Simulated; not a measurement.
# BeFe, PBE0: a self-consistent calculation at fixed positions

Program: an electronic-structure code (development build), plane waves with its own PAW datasets. The cell is a known structure type with other elements put in, then strained and with its atoms displaced. It was generated, and needn't be a real material.

## Input

Lengths are in Å, energies in eV and positions fractional. Keys for the starting density, mixing and convergence are left out.

```yaml
crystal:
  lattice:
    - [0.001874, 2.164942, 2.169547]
    - [2.161737, 0.003317, 2.168104]
    - [2.162529, 2.164291, 0.002525]
  atoms:
    - { symbol: Be, position: [0.002548, 0.03314, 0.011761] }
    - { symbol: Fe, position: [0.481456, 0.513788, 0.554426] }
kpoints:
  mp_grid: { grid: [4, 4, 4], shift: [0, 0, 0] }
magnetization:
  spin_polarized: false
scf:
  occupations: { method: gaussian, width: 0.0669 }
hamiltonian:
  pseudopotentials: { kind: paw }
  xc: pbe0
basis:
  ecutwfc: 420
```

## Result

The hybrid ran on the mesh above. Its free energy and density were then corrected to a 7×7×7 mesh, by adding the change that a PBE run showed between the two meshes.

- Free energy: -4569.3791 eV per cell, -2284.6895 eV per atom (its zero depends on the PAW datasets)
- Valence electrons: 18
- k-points at the start of the run: 36
- Spin: not polarised

Electrons near each atom are the smooth valence density's integral over a sphere (radii in Å: Be 1.31, Fe 1.40). The spheres may overlap, only waves up to 11 Å⁻¹ are summed, and the values aren't ionic charges.

| Atom | Electrons |
|---|---|
| Be 1 | 2.60 |
| Fe 2 | 15.93 |

Long-wave Fourier components of the smooth valence density, as its integral over the cell times exp(-iG·r), in electrons:

| h k l | d, Å | Re | Im |
|---|---|---|---|
| 1 1 1 | 2.502 | -9.37 | 3.03 |
| 1 0 0 | 2.499 | -9.78 | -1.20 |
| 0 0 1 | 2.498 | -9.24 | 3.40 |
| 0 1 0 | 2.497 | -9.80 | 0.80 |
| 1 1 0 | 2.168 | 9.10 | 0.23 |
| 1 0 1 | 2.163 | 8.87 | -2.01 |
| 0 1 1 | 2.161 | 8.31 | -3.77 |
| 2 1 1 | 1.532 | 5.96 | -1.17 |
| 1 2 1 | 1.531 | 5.59 | -2.35 |
| 1 0 -1 | 1.530 | 5.44 | 2.70 |
| 1 1 2 | 1.530 | 4.79 | -3.69 |
| 0 1 -1 | 1.530 | 5.84 | 1.54 |
| 1 -1 0 | 1.528 | 5.95 | 1.23 |
| 2 2 1 | 1.308 | -4.58 | 1.36 |

A later search on this cell and these settings reached a state 47 meV per atom lower, so the state above isn't the ground state.
